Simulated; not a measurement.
# YGe2Al2, r2SCAN: a self-consistent calculation at fixed positions

Program: an electronic-structure code (development build), plane waves with its own PAW datasets. The cell is strained, with displaced atoms. It was generated, and needn't be a real material.

## Input

Lengths are in Å, energies in eV and positions fractional. Keys for the starting density, mixing and convergence are left out.

```yaml
crystal:
  lattice:
    - [4.453527, 0.044829, 0.046564]
    - [-2.187941, 3.721666, -0.059295]
    - [0.074182, -0.066247, 6.642312]
  atoms:
    - { symbol: "Y", position: [0.932426, 0.025342, 0.941261] }
    - { symbol: Ge, position: [0.254721, 0.59827, 0.262349] }
    - { symbol: Ge, position: [0.672465, 0.430573, 0.795304] }
    - { symbol: Al, position: [0.194042, 0.51828, 0.645171] }
    - { symbol: Al, position: [0.688167, 0.319249, 0.405647] }
kpoints:
  mp_grid: { grid: [5, 5, 3], shift: [0.5, 0.5, 0.0] }
magnetization:
  spin_polarized: false
scf:
  occupations: { method: fermi_dirac, width: 0.0926 }
  lower_state_search: "off"
hamiltonian:
  pseudopotentials: { kind: paw }
  xc: r2scan
basis:
  ecutwfc: 500
```

## Result

- Free energy: -13545.7701 eV per cell, -2709.1540 eV per atom (its zero depends on the PAW datasets)
- Energy extrapolated to zero smearing: -13545.7508 eV per cell
- Valence electrons: 45
- k-points at the start of the run: 38
- Spin: not polarised

Electrons near each atom are the smooth valence density's integral over a sphere (radii in Å: Y 1.40, Ge 1.40, Al 1.40). The spheres may overlap, only waves up to 11 Å⁻¹ are summed, and the values aren't ionic charges.

| Atom | Electrons |
|---|---|
| Y 1 | 9.03 |
| Ge 2 | 13.05 |
| Ge 3 | 13.45 |
| Al 4 | 2.29 |
| Al 5 | 2.00 |

Long-wave Fourier components of the smooth valence density, as its integral over the cell times exp(-iG·r), in electrons:

| h k l | d, Å | Re | Im |
|---|---|---|---|
| 0 0 1 | 6.640 | 8.01 | 3.34 |
| 1 0 0 | 3.862 | 0.68 | 1.48 |
| 1 -1 0 | 3.792 | -1.16 | 1.99 |
| 0 1 0 | 3.743 | -13.8 | -0.17 |
| 1 0 1 | 3.351 | -15.4 | 3.51 |
| 1 -1 1 | 3.334 | 22.2 | 7.48 |
| 1 0 -1 | 3.326 | 22.7 | 7.48 |
| 0 0 2 | 3.320 | -14.5 | 11.1 |
| 0 1 -1 | 3.289 | -6.06 | -3.17 |
| 1 -1 -1 | 3.253 | -10.8 | -8.40 |
| 0 1 1 | 3.233 | 13.8 | -1.05 |
| 1 -1 2 | 2.534 | 9.14 | 3.66 |
| 1 0 2 | 2.529 | 2.31 | 3.75 |
| 0 1 -2 | 2.509 | 14.9 | 0.14 |

This state isn't known to be the ground state.
